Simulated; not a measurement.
# Br4HCu, PBEsol: a self-consistent calculation at fixed positions

Program: an electronic-structure code (development build), plane waves with its own PAW datasets. The cell is a known structure type with other elements put in, at an estimated volume. It was generated, and needn't be a real material.

## Input

Lengths are in Å, energies in eV and positions fractional. Keys for the starting density, mixing and convergence are left out.

```yaml
crystal:
  lattice:
    - [0.0, 5.429535, 0.0]
    - [5.429535, 0.0, 0.0]
    - [2.714767, 2.714767, -5.097782]
  atoms:
    - { symbol: Br, position: [0.63705, 0.62495, 0.24778] }
    - { symbol: Br, position: [0.37505, 0.88483, 0.75222] }
    - { symbol: Br, position: [0.11517, 0.12727, 0.24778] }
    - { symbol: Br, position: [0.87273, 0.36295, 0.75222] }
    - { symbol: H, position: [0.75, 0.25, 0.5] }
    - { symbol: Cu, position: [0.5, 0.5, 0.0] }
kpoints:
  mp_grid: { grid: [4, 4, 4], shift: [0.0, 0.0, 0.5] }
magnetization:
  spin_polarized: false
scf:
  occupations: { method: fermi_dirac }
  lower_state_search: "off"
hamiltonian:
  pseudopotentials: { kind: paw }
  xc: pbesol
basis:
  ecutwfc: 420
```

## Result

- Free energy: -17549.7467 eV per cell, -2924.9578 eV per atom (its zero depends on the PAW datasets)
- Energy extrapolated to zero smearing: -17549.6200 eV per cell
- Valence electrons: 48
- k-points at the start of the run: 12
- Spin: not polarised

Electrons near each atom are the smooth valence density's integral over a sphere (radii in Å: Br 1.40, H 0.66, Cu 1.40). The spheres may overlap, only waves up to 11 Å⁻¹ are summed, and the values aren't ionic charges.

| Atom | Electrons |
|---|---|
| Br 1 | 5.95 |
| Br 2 | 5.95 |
| Br 3 | 5.95 |
| Br 4 | 5.95 |
| H 5 | 0.38 |
| Cu 6 | 18.70 |

Long-wave Fourier components of the smooth valence density, as its integral over the cell times exp(-iG·r), in electrons:

| h k l | d, Å | Re | Im |
|---|---|---|---|
| 0 0 1 | 5.098 | 16.5 | 0.00 |
| 0 1 0 | 4.792 | -16.4 | -1.24 |
| 0 1 1 | 4.792 | -16.4 | 1.24 |
| 1 0 0 | 4.792 | -16.4 | 1.24 |
| 1 0 1 | 4.792 | -16.4 | -1.24 |
| 1 1 1 | 3.839 | 15.2 | 0.00 |
| 1 -1 0 | 3.839 | 15.2 | 0.00 |
| 1 1 0 | 3.067 | 15.1 | -11.6 |
| 1 -1 1 | 3.067 | 15.1 | -11.6 |
| 1 -1 -1 | 3.067 | 15.1 | 11.6 |
| 1 1 2 | 3.067 | 15.1 | 11.6 |
| 0 1 2 | 2.881 | -14.3 | -0.14 |
| 0 1 -1 | 2.881 | -14.3 | 0.14 |
| 1 0 2 | 2.881 | -14.3 | 0.14 |

This state isn't known to be the ground state.
